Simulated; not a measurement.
# Fe2BrClO2, PBE +U: a self-consistent calculation at fixed positions

Program: an electronic-structure code (development build), plane waves with its own PAW datasets. The cell is a crystal's, with a point defect. It was generated, and needn't be a real material.

## Input

Lengths are in Å, energies in eV and positions fractional. Keys for the starting density, mixing and convergence are left out.

```yaml
crystal:
  lattice:
    - [3.887159, 0.027038, 0.112765]
    - [0.055158, 7.715915, -0.090304]
    - [0.099233, -0.038955, 3.407857]
  atoms:
    - { symbol: Fe, position: [0.986602, 0.0871, 0.517951], spin: 4.0 }
    - { symbol: Fe, position: [0.514224, 0.90976, 0.992312], spin: -4.0 }
    - { symbol: Br, position: [0.973349, 0.311995, 0.039262], spin: 0.0 }
    - { symbol: Cl, position: [0.530866, 0.693053, 0.492006], spin: 0.0 }
    - { symbol: O, position: [0.003956, 0.910921, 0.984193], spin: 0.0 }
    - { symbol: O, position: [0.482585, 0.082395, 0.541443], spin: 0.0 }
kpoints:
  mp_grid: { grid: [5, 3, 5], shift: [0.0, 0.0, 0.5] }
magnetization:
  spin_polarized: true
scf:
  occupations: { method: cold, width: 0.1581 }
hamiltonian:
  pseudopotentials: { kind: paw }
  xc: pbe
  hubbard:
    projectors: all-electron-ortho-atomic
    sites: [{ species: Fe, l: d, u: 6.64, j: 0.88 }]
    double_counting: amf
basis:
  ecutwfc: 420
```

## Result

- Free energy: -13965.8313 eV per cell, -2327.6385 eV per atom (its zero depends on the PAW datasets)
- Energy extrapolated to zero smearing: -13965.8313 eV per cell
- Valence electrons: 58
- k-points at the start of the run: 38
- Spin: collinear
- Total spin moment of the cell: about 0.0 μB

Electrons near each atom are the smooth valence density's integral over a sphere (radii in Å: Fe 1.40, Br 1.40, Cl 1.28, O 0.95). The spheres may overlap, only waves up to 11 Å⁻¹ are summed, and the values aren't ionic charges. The spin moments are the program's own, from other spheres that don't overlap.

| Atom | Electrons | Spin moment, μB |
|---|---|---|
| Fe 1 | 15.73 | 0.59 |
| Fe 2 | 15.67 | -0.63 |
| Br 3 | 6.13 | 0.10 |
| Cl 4 | 6.23 | -0.07 |
| O 5 | 5.69 | 0.01 |
| O 6 | 5.70 | -0.02 |

Long-wave Fourier components of the smooth valence density, as its integral over the cell times exp(-iG·r), in electrons:

| h k l | d, Å | Re | Im |
|---|---|---|---|
| 0 1 0 | 7.714 | 30.6 | 0.72 |
| 1 0 0 | 3.882 | -0.45 | 3.06 |
| 0 2 0 | 3.857 | 9.32 | 0.19 |
| 1 1 0 | 3.489 | -0.27 | -14.1 |
| 1 -1 0 | 3.447 | 0.63 | 15.4 |
| 0 0 1 | 3.403 | -0.54 | 2.57 |
| 0 1 -1 | 3.141 | -0.09 | 6.98 |
| 0 1 1 | 3.086 | 0.28 | 13.7 |
| 1 2 0 | 2.757 | 0.38 | -8.41 |
| 1 -2 0 | 2.716 | 0.91 | 7.99 |
| 1 0 1 | 2.636 | -7.60 | -0.17 |
| 0 2 -1 | 2.582 | -1.30 | 26.4 |
| 0 3 0 | 2.571 | 1.79 | -0.60 |
| 0 2 1 | 2.522 | 1.41 | 29.5 |

A later search on this cell and these settings reached a state 2.4 meV per atom lower, so the state above isn't the ground state.
